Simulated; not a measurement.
# Zn2Th4, a composed functional: a self-consistent calculation at fixed positions

Program: an electronic-structure code (development build), plane waves with its own PAW datasets. The cell is strained, with displaced atoms. It was generated, and needn't be a real material.

## Input

Lengths are in Å, energies in eV and positions fractional. Keys for the starting density, mixing and convergence are left out.

```yaml
crystal:
  lattice:
    - [0.014816, 0.027516, 5.645853]
    - [3.671719, -3.730734, 2.814381]
    - [3.744087, 3.817917, -2.794443]
  atoms:
    - { symbol: Zn, position: [0.259047, 0.993563, 0.994581] }
    - { symbol: Zn, position: [0.760749, 0.957233, 0.001328] }
    - { symbol: Th, position: [0.629785, 0.541105, 0.837949] }
    - { symbol: Th, position: [0.155042, 0.219312, 0.471987] }
    - { symbol: Th, position: [0.387686, 0.486997, 0.229608] }
    - { symbol: Th, position: [0.817912, 0.834133, 0.492113] }
kpoints:
  mp_grid: { grid: [4, 4, 4], shift: [0.5, 0.5, 0.0] }
magnetization:
  spin_polarized: false
scf:
  occupations: { method: fermi_dirac }
  lower_state_search: "off"
hamiltonian:
  pseudopotentials: { kind: paw }
  xc: { exchange: rpbe, correlation: lda }
basis:
  ecutwfc: 420
```

## Result

- Free energy: -60146.7748 eV per cell, -10024.4625 eV per atom (its zero depends on the PAW datasets)
- Energy extrapolated to zero smearing: -60146.6579 eV per cell
- Valence electrons: 72
- k-points at the start of the run: 32
- Spin: not polarised

Electrons near each atom are the smooth valence density's integral over a sphere (radii in Å: Zn 1.40, Th 1.40). The spheres may overlap, only waves up to 11 Å⁻¹ are summed, and the values aren't ionic charges.

| Atom | Electrons |
|---|---|
| Zn 1 | 11.47 |
| Zn 2 | 11.48 |
| Th 3 | 8.70 |
| Th 4 | 8.70 |
| Th 5 | 8.72 |
| Th 6 | 8.72 |

Long-wave Fourier components of the smooth valence density, as the integral over the cell of the density times exp(-iG·r), in electrons:

| h k l | d, Å | Re | Im |
|---|---|---|---|
| 0 0 1 | 5.361 | 10.2 | -2.76 |
| 0 1 0 | 5.238 | 10.4 | 3.73 |
| 1 0 0 | 4.548 | -3.29 | 1.17 |
| 1 1 -1 | 4.506 | -0.88 | -2.69 |
| 1 1 0 | 4.503 | -2.92 | -0.66 |
| 1 0 -1 | 4.481 | -0.75 | 1.10 |
| 0 1 -1 | 3.787 | 13.6 | 3.35 |
| 0 1 1 | 3.707 | 8.81 | 5.08 |
| 1 0 1 | 2.930 | -9.56 | 0.90 |
| 1 1 -2 | 2.901 | -14.0 | -0.45 |
| 1 1 1 | 2.899 | 9.07 | -2.36 |
| 1 -1 0 | 2.883 | 14.4 | 1.48 |
| 1 0 -2 | 2.877 | 8.35 | 2.18 |
| 1 2 -1 | 2.868 | 6.70 | -3.25 |

This state isn't known to be the ground state.
